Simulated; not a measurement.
# Be2K2F8Pb, PBE: a self-consistent calculation at fixed positions

Program: an electronic-structure code (development build), plane waves with its own PAW datasets. The cell is strained, with displaced atoms. It was generated, and needn't be a real material.

## Input

Lengths are in Å, energies in eV and positions fractional. Keys for the starting density, mixing and convergence are left out.

```yaml
crystal:
  lattice:
    - [5.470954, 0.028323, 0.016656]
    - [-2.710948, 4.67237, 0.039059]
    - [-2.706436, 1.616555, 6.851352]
  atoms:
    - { symbol: Be, position: [0.42041, 0.603677, 0.233193] }
    - { symbol: Be, position: [0.592545, 0.410589, 0.788738] }
    - { symbol: K, position: [0.213713, 0.822349, 0.626758] }
    - { symbol: K, position: [0.801429, 0.213582, 0.368664] }
    - { symbol: F, position: [0.317537, 0.67994, 0.982355] }
    - { symbol: F, position: [0.695613, 0.363812, 0.018561] }
    - { symbol: Pb, position: [0.004358, 0.993768, 0.015004] }
    - { symbol: F, position: [0.245803, 0.70539, 0.279836] }
    - { symbol: F, position: [0.293291, 0.256149, 0.304931] }
    - { symbol: F, position: [0.753793, 0.726625, 0.295532] }
    - { symbol: F, position: [0.723228, 0.256293, 0.695862] }
    - { symbol: F, position: [0.282073, 0.281329, 0.719119] }
    - { symbol: F, position: [0.74164, 0.759386, 0.712686] }
kpoints:
  mp_grid: { grid: [4, 4, 3], shift: [0.5, 0.5, 0.5] }
magnetization:
  spin_polarized: false
scf:
  occupations: { method: fermi_dirac }
  lower_state_search: "off"
hamiltonian:
  pseudopotentials: { kind: paw }
  xc: pbe
basis:
  ecutwfc: 420
```

## Result

- Free energy: -21649.9425 eV per cell, -1665.3802 eV per atom (its zero depends on the PAW datasets)
- Energy extrapolated to zero smearing: -21649.9425 eV per cell
- Valence electrons: 92
- k-points at the start of the run: 24
- Spin: not polarised

Electrons near each atom are the smooth valence density's integral over a sphere (radii in Å: Be 1.31, K 1.40, F 0.96, Pb 1.40). The spheres may overlap, only waves up to 11 Å⁻¹ are summed, and the values aren't ionic charges.

| Atom | Electrons |
|---|---|
| Be 1 | 5.31 |
| Be 2 | 5.33 |
| K 3 | 7.89 |
| K 4 | 7.89 |
| F 5 | 6.71 |
| F 6 | 6.75 |
| Pb 7 | 11.67 |
| F 8 | 6.79 |
| F 9 | 6.76 |
| F 10 | 6.76 |
| F 11 | 6.71 |
| F 12 | 6.79 |
| F 13 | 6.75 |

Long-wave Fourier components of the smooth valence density, as its integral over the cell times exp(-iG·r), in electrons:

| h k l | d, Å | Re | Im |
|---|---|---|---|
| 0 0 1 | 6.843 | 4.49 | -1.15 |
| 1 0 0 | 4.640 | 3.22 | 0.08 |
| 1 -1 -1 | 4.590 | 1.24 | -0.23 |
| 0 1 0 | 4.548 | 1.90 | 0.67 |
| 0 1 1 | 4.295 | 3.41 | 4.53 |
| 1 0 -1 | 4.283 | 5.86 | 1.97 |
| 1 -1 0 | 4.268 | 5.28 | -3.60 |
| 1 0 1 | 3.511 | 0.30 | -3.07 |
| 1 -1 -2 | 3.476 | -0.43 | -1.87 |
| 0 1 -1 | 3.426 | -2.97 | 0.54 |
| 0 0 2 | 3.421 | -12.2 | -1.02 |
| 0 1 2 | 3.119 | 8.91 | -2.59 |
| 1 -1 1 | 3.085 | 8.09 | 0.21 |
| 1 0 -2 | 3.082 | 8.43 | 0.93 |

This state isn't known to be the ground state.
